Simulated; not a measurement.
# Si2Co2Dy, PBE: a self-consistent calculation at fixed positions

Program: an electronic-structure code (development build), plane waves with its own PAW datasets. The cell is disordered. It was generated, and needn't be a real material.

## Input

Lengths are in Å, energies in eV and positions fractional. Keys for the starting density, mixing and convergence are left out.

```yaml
crystal:
  lattice:
    - [4.334953, 0.468055, -0.051696]
    - [-0.232684, 3.909782, 0.273586]
    - [0.77568, -0.267358, 4.627931]
  atoms:
    - { symbol: Si, position: [0.794676, 0.083498, 0.508728] }
    - { symbol: Si, position: [0.059108, 0.557367, 0.499666] }
    - { symbol: Co, position: [0.861649, 0.560964, 0.067196] }
    - { symbol: Co, position: [0.49274, 0.53612, 0.733264] }
    - { symbol: Dy, position: [0.351279, 0.042236, 0.160461] }
kpoints:
  mp_grid: { grid: [4, 5, 4], shift: [0.5, 0.5, 0.5] }
magnetization:
  spin_polarized: false
scf:
  occupations: { method: gaussian, width: 0.0173 }
  lower_state_search: "off"
hamiltonian:
  pseudopotentials: { kind: paw }
  xc: pbe
basis:
  ecutwfc: 420
```

## Result

- Free energy: -22124.9868 eV per cell, -4424.9974 eV per atom (its zero depends on the PAW datasets)
- Energy extrapolated to zero smearing: -22124.9835 eV per cell
- Valence electrons: 62
- k-points at the start of the run: 40
- Spin: not polarised

Electrons near each atom are the smooth valence density's integral over a sphere (radii in Å: Si 1.40, Co 1.39, Dy 1.40). The spheres may overlap, only waves up to 11 Å⁻¹ are summed, and the values aren't ionic charges.

| Atom | Electrons |
|---|---|
| Si 1 | 3.69 |
| Si 2 | 3.91 |
| Co 3 | 16.61 |
| Co 4 | 16.83 |
| Dy 5 | 18.12 |

Long-wave Fourier components of the smooth valence density, as its integral over the cell times exp(-iG·r), in electrons:

| h k l | d, Å | Re | Im |
|---|---|---|---|
| 0 0 1 | 4.649 | 15.8 | -4.84 |
| 1 0 0 | 4.309 | -11.8 | -0.83 |
| 0 1 0 | 3.922 | -12.7 | 4.24 |
| 1 0 1 | 3.420 | -1.58 | -7.31 |
| 0 1 -1 | 3.005 | 0.82 | 20.2 |
| 0 1 1 | 2.991 | -6.47 | -15.3 |
| 1 1 0 | 2.971 | -8.58 | -14.5 |
| 1 0 -1 | 2.952 | 7.57 | 12.4 |
| 1 -1 0 | 2.834 | 2.46 | -18.8 |
| 1 1 1 | 2.622 | -21.5 | 13.9 |
| 1 -1 1 | 2.535 | -22.1 | -0.41 |
| 1 1 -1 | 2.400 | -8.76 | -30.2 |
| 0 0 2 | 2.325 | -7.12 | -19.6 |
| 1 -1 -1 | 2.320 | 9.31 | -29.7 |

This state isn't known to be the ground state.
